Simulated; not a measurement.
# Ba2Si2, PBE: a self-consistent calculation at fixed positions

Program: an electronic-structure code (development build), plane waves with its own PAW datasets. The cell is a known structure type with other elements put in, at an estimated volume. It was generated, and needn't be a real material.

## Input

Lengths are in Å, energies in eV and positions fractional. Keys for the starting density, mixing and convergence are left out.

```yaml
crystal:
  lattice:
    - [4.997328, 0.0, 0.0]
    - [2.498664, -5.900543, 0.0]
    - [0.0, 0.0, -4.248272]
  atoms:
    - { symbol: Ba, position: [0.14, 0.72, 0.75] }
    - { symbol: Ba, position: [0.86, 0.28, 0.25] }
    - { symbol: Si, position: [0.436, 0.128, 0.75] }
    - { symbol: Si, position: [0.564, 0.872, 0.25] }
kpoints:
  mp_grid: { grid: [4, 3, 4], shift: [0.5, 0.5, 0.5] }
magnetization:
  spin_polarized: false
scf:
  occupations: { method: fermi_dirac }
  lower_state_search: "off"
hamiltonian:
  pseudopotentials: { kind: paw }
  xc: pbe
basis:
  ecutwfc: 420
```

## Result

- Free energy: -13172.4584 eV per cell, -3293.1146 eV per atom (its zero depends on the PAW datasets)
- Energy extrapolated to zero smearing: -13172.4302 eV per cell
- Valence electrons: 28
- k-points at the start of the run: 12
- Spin: not polarised

Electrons near each atom are the smooth valence density's integral over a sphere (radii in Å: Ba 1.40, Si 1.40). The spheres may overlap, only waves up to 11 Å⁻¹ are summed, and the values aren't ionic charges.

| Atom | Electrons |
|---|---|
| Ba 1 | 7.41 |
| Ba 2 | 7.41 |
| Si 3 | 3.15 |
| Si 4 | 3.15 |

Long-wave Fourier components of the smooth valence density, as its integral over the cell times exp(-iG·r), in electrons:

| h k l | d, Å | Re | Im |
|---|---|---|---|
| 0 1 0 | 5.901 | 1.52 | 0.00 |
| 1 0 0 | 4.602 | 3.28 | 0.00 |
| 1 1 0 | 4.602 | 3.28 | 0.00 |
| 0 1 1 | 3.448 | -6.00 | 0.00 |
| 0 1 -1 | 3.448 | 6.00 | 0.00 |
| 1 0 1 | 3.122 | 6.69 | 0.00 |
| 1 0 -1 | 3.122 | -6.69 | 0.00 |
| 1 1 1 | 3.122 | -6.70 | 0.00 |
| 1 1 -1 | 3.122 | 6.70 | 0.00 |
| 1 2 0 | 3.091 | -7.07 | 0.00 |
| 1 -1 0 | 3.091 | -7.08 | 0.00 |
| 0 2 0 | 2.950 | -6.52 | 0.00 |
| 1 2 1 | 2.499 | -2.97 | 0.00 |
| 1 2 -1 | 2.499 | 2.97 | 0.00 |

This state isn't known to be the ground state.
